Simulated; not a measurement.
# Al2S8P2, PBE: a self-consistent calculation at fixed positions

Program: an electronic-structure code (development build), plane waves with its own PAW datasets. The cell is disordered. It was generated, and needn't be a real material.

## Input

Lengths are in Å, energies in eV and positions fractional. Keys for the starting density, mixing and convergence are left out.

```yaml
crystal:
  lattice:
    - [7.987181, -2.020444, 1.085228]
    - [0.004587, 5.217587, 0.812385]
    - [-0.35902, -0.681206, 7.307857]
  atoms:
    - { symbol: Al, position: [0.603334, 0.179669, 0.009994] }
    - { symbol: S, position: [0.876347, 0.656034, 0.086294] }
    - { symbol: S, position: [0.221777, 0.721474, 0.171797] }
    - { symbol: S, position: [0.000403, 0.822356, 0.487357] }
    - { symbol: S, position: [0.069588, 0.174069, 0.148893] }
    - { symbol: Al, position: [0.553452, 0.696387, 0.309621] }
    - { symbol: S, position: [0.170623, 0.948897, 0.812153] }
    - { symbol: S, position: [0.66924, 0.600552, 0.686971] }
    - { symbol: S, position: [0.955326, 0.324241, 0.799912] }
    - { symbol: S, position: [0.829551, 0.280008, 0.441532] }
    - { symbol: P, position: [0.309599, 0.525617, 0.662714] }
    - { symbol: P, position: [0.360943, 0.124527, 0.409255] }
kpoints:
  mp_grid: { grid: [3, 4, 3], shift: [0.0, 0.0, 0.5] }
magnetization:
  spin_polarized: false
scf:
  occupations: { method: fermi_dirac }
  lower_state_search: "off"
hamiltonian:
  pseudopotentials: { kind: paw }
  xc: pbe
basis:
  ecutwfc: 420
```

## Result

- Free energy: -9789.0575 eV per cell, -815.7548 eV per atom (its zero depends on the PAW datasets)
- Energy extrapolated to zero smearing: -9788.8719 eV per cell
- Valence electrons: 64
- k-points at the start of the run: 19
- Spin: not polarised

Electrons near each atom are the smooth valence density's integral over a sphere (radii in Å: Al 1.40, S 1.32, P 1.39). The spheres may overlap, only waves up to 11 Å⁻¹ are summed, and the values aren't ionic charges.

| Atom | Electrons |
|---|---|
| Al 1 | 1.45 |
| S 2 | 4.86 |
| S 3 | 4.86 |
| S 4 | 4.77 |
| S 5 | 4.78 |
| Al 6 | 1.48 |
| S 7 | 4.80 |
| S 8 | 4.88 |
| S 9 | 4.83 |
| S 10 | 4.78 |
| P 11 | 3.72 |
| P 12 | 3.80 |

Long-wave Fourier components of the smooth valence density, as the integral over the cell of the density times exp(-iG·r), in electrons:

| h k l | d, Å | Re | Im |
|---|---|---|---|
| 1 0 0 | 8.047 | 14.2 | -2.73 |
| 0 0 1 | 7.280 | -2.76 | -0.01 |
| 1 0 1 | 5.760 | 2.29 | -3.23 |
| 0 1 0 | 5.132 | -2.33 | 2.09 |
| 1 0 -1 | 5.098 | 5.65 | -1.05 |
| 1 -1 0 | 4.857 | 0.02 | -6.63 |
| 0 1 1 | 4.378 | 1.02 | -2.76 |
| 1 -1 -1 | 4.057 | -0.48 | -2.33 |
| 0 1 -1 | 4.032 | -0.35 | 4.96 |
| 1 -1 1 | 4.024 | -1.81 | 3.61 |
| 2 0 0 | 4.024 | -1.62 | 1.34 |
| 1 1 0 | 3.940 | 4.79 | -8.31 |
| 2 0 1 | 3.719 | 2.88 | -5.69 |
| 1 1 1 | 3.665 | 1.23 | -0.89 |

This state isn't known to be the ground state.
